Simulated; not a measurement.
# O6S2Gd2, r2SCAN: a self-consistent calculation at fixed positions

Program: an electronic-structure code (development build), plane waves with its own PAW datasets. The cell is a known structure type with other elements put in, at an estimated volume. It was generated, and needn't be a real material.

## Input

Lengths are in Å, energies in eV and positions fractional. Keys for the starting density, mixing and convergence are left out.

```yaml
crystal:
  lattice:
    - [6.706087, 0.0, 0.0]
    - [0.0, 5.370785, 0.0]
    - [-1.358437, 0.0, 4.208313]
  atoms:
    - { symbol: O, position: [0.38, 0.25, 0.319] }
    - { symbol: O, position: [0.62, 0.75, 0.681] }
    - { symbol: S, position: [0.257, 0.25, 0.002] }
    - { symbol: S, position: [0.743, 0.75, 0.998] }
    - { symbol: Gd, position: [0.776, 0.25, 0.62], spin: 7.0 }
    - { symbol: Gd, position: [0.224, 0.75, 0.38], spin: 7.0 }
    - { symbol: O, position: [0.174, 0.02, 0.839] }
    - { symbol: O, position: [0.826, 0.52, 0.161] }
    - { symbol: O, position: [0.826, 0.98, 0.161] }
    - { symbol: O, position: [0.174, 0.48, 0.839] }
kpoints:
  mp_grid: { grid: [3, 4, 4], shift: [0.5, 0.5, 0.5] }
magnetization:
  spin_polarized: true
scf:
  occupations: { method: fermi_dirac }
hamiltonian:
  pseudopotentials: { kind: paw }
  xc: r2scan
basis:
  ecutwfc: 500
```

## Result

- Free energy: -23909.6177 eV per cell, -2390.9618 eV per atom (its zero depends on the PAW datasets)
- Energy extrapolated to zero smearing: -23909.5285 eV per cell
- Valence electrons: 84
- k-points at the start of the run: 12
- Spin: collinear
- Total spin moment of the cell: about 16.0 μB

Electrons near each atom are the smooth valence density's integral over a sphere (radii in Å: O 0.95, S 1.32, Gd 1.40). The spheres may overlap, only waves up to 11 Å⁻¹ are summed, and the values aren't ionic charges. The spin moments are the program's own, from other spheres that don't overlap.

| Atom | Electrons | Spin moment, μB |
|---|---|---|
| O 1 | 6.08 | 0.11 |
| O 2 | 6.08 | 0.11 |
| S 3 | 9.78 | 0.10 |
| S 4 | 9.78 | 0.10 |
| Gd 5 | 15.54 | 6.70 |
| Gd 6 | 15.54 | 6.70 |
| O 7 | 6.00 | 0.11 |
| O 8 | 6.00 | 0.11 |
| O 9 | 6.00 | 0.11 |
| O 10 | 6.00 | 0.11 |

Long-wave Fourier components of the smooth valence density, as its integral over the cell times exp(-iG·r), in electrons:

| h k l | d, Å | Re | Im |
|---|---|---|---|
| 1 0 0 | 6.382 | 6.66 | 0.00 |
| 0 0 1 | 4.208 | -4.66 | 0.00 |
| 1 0 -1 | 4.147 | 13.0 | 0.00 |
| 1 1 0 | 4.109 | 8.75 | 0.00 |
| 1 -1 0 | 4.109 | -8.75 | 0.00 |
| 0 1 1 | 3.312 | 8.83 | 0.00 |
| 0 1 -1 | 3.312 | -8.83 | 0.00 |
| 1 1 -1 | 3.283 | -29.4 | 0.00 |
| 1 -1 -1 | 3.283 | 29.4 | 0.00 |
| 2 0 0 | 3.191 | -35.8 | 0.00 |
| 1 0 1 | 3.102 | -1.86 | 0.00 |
| 2 0 -1 | 3.030 | -11.3 | 0.00 |
| 2 1 0 | 2.743 | 13.5 | 0.00 |
| 2 -1 0 | 2.743 | -13.5 | 0.00 |

This state isn't known to be the ground state.
